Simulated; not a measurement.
# La3OsO10, r2SCAN: a self-consistent calculation at fixed positions

Program: an electronic-structure code (development build), plane waves with its own PAW datasets. The cell is a crystal's, with a point defect. It was generated, and needn't be a real material.

## Input

Lengths are in Å, energies in eV and positions fractional. Keys for the starting density, mixing and convergence are left out.

```yaml
crystal:
  lattice:
    - [4.123781, 4.119137, 0.120312]
    - [3.981483, -3.977768, 0.147378]
    - [2.889493, 0.075424, -6.192342]
  atoms:
    - { symbol: La, position: [0.518123, 0.499517, 0.00019] }
    - { symbol: La, position: [0.226836, 0.777343, 0.493148] }
    - { symbol: La, position: [0.711919, 0.251948, 0.527528] }
    - { symbol: Os, position: [0.146701, 0.118364, 0.831518] }
    - { symbol: O, position: [0.855948, 0.871621, 0.881438] }
    - { symbol: O, position: [0.107136, 0.100352, 0.090055] }
    - { symbol: O, position: [0.355459, 0.931151, 0.782311] }
    - { symbol: O, position: [0.115225, 0.631144, 0.197218] }
    - { symbol: O, position: [0.583044, 0.075345, 0.263525] }
    - { symbol: O, position: [0.90459, 0.342969, 0.813014] }
    - { symbol: O, position: [0.40531, 0.407337, 0.707235] }
    - { symbol: O, position: [0.621176, 0.578424, 0.274936] }
    - { symbol: O, position: [0.17511, 0.152682, 0.5218] }
    - { symbol: O, position: [0.807905, 0.781018, 0.481876] }
kpoints:
  mp_grid: { grid: [3, 4, 3], shift: [0.0, 0.0, 0.0] }
magnetization:
  spin_polarized: false
scf:
  occupations: { method: gaussian, width: 0.0195 }
  lower_state_search: "off"
hamiltonian:
  pseudopotentials: { kind: paw }
  xc: r2scan
total_charge: -2
basis:
  ecutwfc: 500
```

## Result

- Free energy: -35859.2020 eV per cell, -2561.3716 eV per atom (its zero depends on the PAW datasets)
- Energy extrapolated to zero smearing: -35859.2003 eV per cell
- Valence electrons: 111
- k-points at the start of the run: 19
- Spin: not polarised

Electrons near each atom are the smooth valence density's integral over a sphere (radii in Å: La 1.40, Os 1.40, O 0.95). The spheres may overlap, only waves up to 11 Å⁻¹ are summed, and the values aren't ionic charges.

| Atom | Electrons |
|---|---|
| La 1 | 8.23 |
| La 2 | 8.30 |
| La 3 | 8.30 |
| Os 4 | 16.81 |
| O 5 | 5.56 |
| O 6 | 5.79 |
| O 7 | 6.04 |
| O 8 | 5.50 |
| O 9 | 5.53 |
| O 10 | 5.76 |
| O 11 | 5.82 |
| O 12 | 5.61 |
| O 13 | 5.78 |
| O 14 | 5.47 |

Long-wave Fourier components of the smooth valence density, as its integral over the cell times exp(-iG·r), in electrons:

| h k l | d, Å | Re | Im |
|---|---|---|---|
| 0 0 1 | 6.284 | -1.72 | 13.1 |
| 1 0 0 | 5.564 | 3.70 | -9.63 |
| 0 1 0 | 5.407 | 9.12 | -8.18 |
| 1 0 1 | 4.966 | 14.5 | 3.25 |
| 0 1 1 | 4.816 | 13.1 | 5.32 |
| 1 -1 0 | 4.046 | 16.4 | -9.33 |
| 1 1 1 | 3.960 | 14.0 | -6.84 |
| 1 1 0 | 3.728 | 8.74 | -12.1 |
| 1 0 -1 | 3.659 | -5.51 | -10.6 |
| 0 1 -1 | 3.629 | -12.6 | -11.5 |
| 1 -1 1 | 3.415 | 11.2 | 13.2 |
| 1 -1 -1 | 3.389 | 10.7 | -6.61 |
| 1 0 2 | 3.171 | 0.39 | 8.37 |
| 0 0 2 | 3.142 | -4.84 | 8.97 |

This state isn't known to be the ground state.
